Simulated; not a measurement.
# Tl2Mn2Ca, r2SCAN: a self-consistent calculation at fixed positions

Program: an electronic-structure code (development build), plane waves with its own PAW datasets. The cell is a known structure type with other elements put in, then strained and with its atoms displaced. It was generated, and needn't be a real material.

## Input

Lengths are in Å, energies in eV and positions fractional. Keys for the starting density, mixing and convergence are left out.

```yaml
crystal:
  lattice:
    - [0.020488, 4.487145, 0.08878]
    - [4.372458, 0.020488, 0.018953]
    - [2.171748, 2.137999, -5.573262]
  atoms:
    - { symbol: Tl, position: [0.399556, 0.368478, 0.244533] }
    - { symbol: Tl, position: [0.622655, 0.526937, 0.797435] }
    - { symbol: Mn, position: [0.755015, 0.250255, 0.521786] }
    - { symbol: Mn, position: [0.221721, 0.71714, 0.525142] }
    - { symbol: Ca, position: [0.069499, 0.007283, 0.99271] }
kpoints:
  mp_grid: { grid: [4, 5, 3], shift: [0.5, 0.5, 0.0] }
magnetization:
  spin_polarized: false
scf:
  occupations: { method: fermi_dirac }
  lower_state_search: "off"
hamiltonian:
  pseudopotentials: { kind: paw }
  xc: r2scan
basis:
  ecutwfc: 500
```

## Result

- Free energy: -32541.1117 eV per cell, -6508.2223 eV per atom (its zero depends on the PAW datasets)
- Energy extrapolated to zero smearing: -32540.9496 eV per cell
- Valence electrons: 66
- k-points at the start of the run: 30
- Spin: not polarised

Electrons near each atom are the smooth valence density's integral over a sphere (radii in Å: Tl 1.40, Mn 1.40, Ca 1.40). The spheres may overlap, only waves up to 11 Å⁻¹ are summed, and the values aren't ionic charges.

| Atom | Electrons |
|---|---|
| Tl 1 | 11.62 |
| Tl 2 | 11.72 |
| Mn 3 | 14.33 |
| Mn 4 | 14.22 |
| Ca 5 | 8.38 |

Long-wave Fourier components of the smooth valence density, as its integral over the cell times exp(-iG·r), in electrons:

| h k l | d, Å | Re | Im |
|---|---|---|---|
| 0 0 1 | 5.624 | -14.9 | 3.85 |
| 1 0 0 | 4.224 | -5.15 | -1.83 |
| 1 0 1 | 4.109 | -9.46 | 0.28 |
| 0 1 0 | 4.087 | -10.7 | -5.73 |
| 0 1 1 | 4.064 | -1.71 | -2.28 |
| 1 1 1 | 3.145 | -1.63 | -1.24 |
| 1 -1 0 | 3.116 | -2.96 | -7.06 |
| 1 0 -1 | 2.935 | 9.36 | -2.67 |
| 0 1 -1 | 2.858 | 11.3 | 1.97 |
| 0 1 2 | 2.834 | 12.3 | 1.16 |
| 1 0 2 | 2.821 | 12.8 | -4.31 |
| 0 0 2 | 2.812 | 12.4 | -2.11 |
| 1 1 0 | 2.786 | 28.1 | 2.17 |
| 1 -1 -1 | 2.752 | 23.7 | 0.29 |

This state isn't known to be the ground state.
